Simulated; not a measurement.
# Y2O2Br2, a composed functional: a self-consistent calculation at fixed positions

Program: an electronic-structure code (development build), plane waves with its own PAW datasets. The cell is a known structure type with other elements put in, at an estimated volume. It was generated, and needn't be a real material.

## Input

Lengths are in Å, energies in eV and positions fractional. Keys for the starting density, mixing and convergence are left out.

```yaml
crystal:
  lattice:
    - [3.791728, 0.0, 0.0]
    - [0.0, 3.791728, 0.0]
    - [0.0, 0.0, 7.744826]
  atoms:
    - { symbol: "Y", position: [0.0, 0.5, 0.145] }
    - { symbol: "Y", position: [0.5, 0.0, 0.855] }
    - { symbol: O, position: [0.0, 0.0, 0.0] }
    - { symbol: O, position: [0.5, 0.5, 0.0] }
    - { symbol: Br, position: [0.0, 0.5, 0.66] }
    - { symbol: Br, position: [0.5, 0.0, 0.34] }
kpoints:
  mp_grid: { grid: [5, 5, 3], shift: [0.5, 0.5, 0.0] }
magnetization:
  spin_polarized: false
scf:
  occupations: { method: fermi_dirac }
  lower_state_search: "off"
hamiltonian:
  pseudopotentials: { kind: paw }
  xc: { exchange: r2scan, correlation: pbe }
basis:
  ecutwfc: 500
```

## Result

- Free energy: -14455.0999 eV per cell, -2409.1833 eV per atom (its zero depends on the PAW datasets)
- Energy extrapolated to zero smearing: -14455.0999 eV per cell
- Valence electrons: 48
- k-points at the start of the run: 12
- Spin: not polarised

Electrons near each atom are the smooth valence density's integral over a sphere (radii in Å: Y 1.40, O 0.95, Br 1.40). The spheres may overlap, only waves up to 11 Å⁻¹ are summed, and the values aren't ionic charges.

| Atom | Electrons |
|---|---|
| Y 1 | 9.03 |
| Y 2 | 9.03 |
| O 3 | 5.86 |
| O 4 | 5.86 |
| Br 5 | 6.21 |
| Br 6 | 6.21 |

Long-wave Fourier components of the smooth valence density, as its integral over the cell times exp(-iG·r), in electrons:

| h k l | d, Å | Re | Im |
|---|---|---|---|
| 0 0 1 | 7.745 | 16.7 | 0.00 |
| 0 0 2 | 3.872 | 3.68 | 0.00 |
| 0 1 1 | 3.405 | 0.00 | 3.31 |
| 0 1 -1 | 3.405 | 0.00 | -3.31 |
| 1 0 1 | 3.405 | 0.00 | -3.31 |
| 1 0 -1 | 3.405 | 0.00 | 3.31 |
| 0 1 2 | 2.709 | 0.00 | 13.3 |
| 0 1 -2 | 2.709 | 0.00 | -13.3 |
| 1 0 2 | 2.709 | 0.00 | -13.3 |
| 1 0 -2 | 2.709 | 0.00 | 13.3 |
| 1 1 0 | 2.681 | -5.14 | 0.00 |
| 1 -1 0 | 2.681 | -5.14 | 0.00 |
| 0 0 3 | 2.582 | 4.15 | 0.00 |
| 1 1 1 | 2.534 | 4.98 | 0.00 |

This state isn't known to be the ground state.
